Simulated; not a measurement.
# MgLiSnNi, a composed functional: a self-consistent calculation at fixed positions

Program: an electronic-structure code (development build), plane waves with its own PAW datasets. The cell is a known structure type with other elements put in, then strained and with its atoms displaced. It was generated, and needn't be a real material.

## Input

Lengths are in Å, energies in eV and positions fractional. Keys for the starting density, mixing and convergence are left out.

```yaml
crystal:
  lattice:
    - [-0.002739, 3.162985, 3.314049]
    - [2.919876, 0.07032, 3.24099]
    - [3.0416, 3.211651, -0.051405]
  atoms:
    - { symbol: Mg, position: [0.460762, 0.544279, 0.531691] }
    - { symbol: Li, position: [0.785279, 0.756024, 0.76146] }
    - { symbol: Sn, position: [0.01131, 0.982273, 0.036926] }
    - { symbol: Ni, position: [0.265869, 0.245705, 0.239391] }
kpoints:
  mp_grid: { grid: [3, 3, 3], shift: [0, 0, 0] }
magnetization:
  spin_polarized: false
scf:
  occupations: { method: fermi_dirac }
hamiltonian:
  pseudopotentials: { kind: paw }
  xc:
    exchange: pbe
    correlation: pbe
    exx: { coeff: 0.391, omega: 0.236 }
basis:
  ecutwfc: 420
```

## Result

The hybrid ran on the mesh above. Its free energy and density were then corrected to a 5×5×5 mesh, by adding the change that a PBE run showed between the two meshes.

- Free energy: -13997.6927 eV per cell, -3499.4232 eV per atom (its zero depends on the PAW datasets)
- Valence electrons: 45
- k-points at the start of the run: 14
- Spin: not polarised

Electrons near each atom are the smooth valence density's integral over a sphere (radii in Å: Mg 1.40, Li 1.40, Sn 1.40, Ni 1.38). The spheres may overlap, only waves up to 11 Å⁻¹ are summed, and the values aren't ionic charges.

| Atom | Electrons |
|---|---|
| Mg 1 | 9.08 |
| Li 2 | 2.99 |
| Sn 3 | 12.41 |
| Ni 4 | 17.74 |

Long-wave Fourier components of the smooth valence density, as its integral over the cell times exp(-iG·r), in electrons:

| h k l | d, Å | Re | Im |
|---|---|---|---|
| 0 0 1 | 3.712 | 2.95 | -13.6 |
| 1 1 1 | 3.630 | 1.20 | 12.9 |
| 1 0 0 | 3.628 | 0.98 | -15.4 |
| 0 1 0 | 3.518 | 2.40 | -9.56 |
| 1 1 0 | 3.301 | -0.02 | 1.68 |
| 1 0 1 | 3.150 | -0.55 | -1.16 |
| 0 1 1 | 2.979 | -1.17 | -5.33 |
| 2 1 1 | 2.288 | 25.1 | -3.56 |
| 0 1 -1 | 2.270 | 25.1 | 1.14 |
| 1 0 -1 | 2.257 | 24.5 | 1.47 |
| 1 1 2 | 2.208 | 23.7 | -4.86 |
| 1 2 1 | 2.169 | 23.6 | -3.72 |
| 1 -1 0 | 2.123 | 23.1 | 0.29 |
| 1 1 -1 | 1.989 | -1.87 | -8.46 |

This state isn't known to be the ground state.
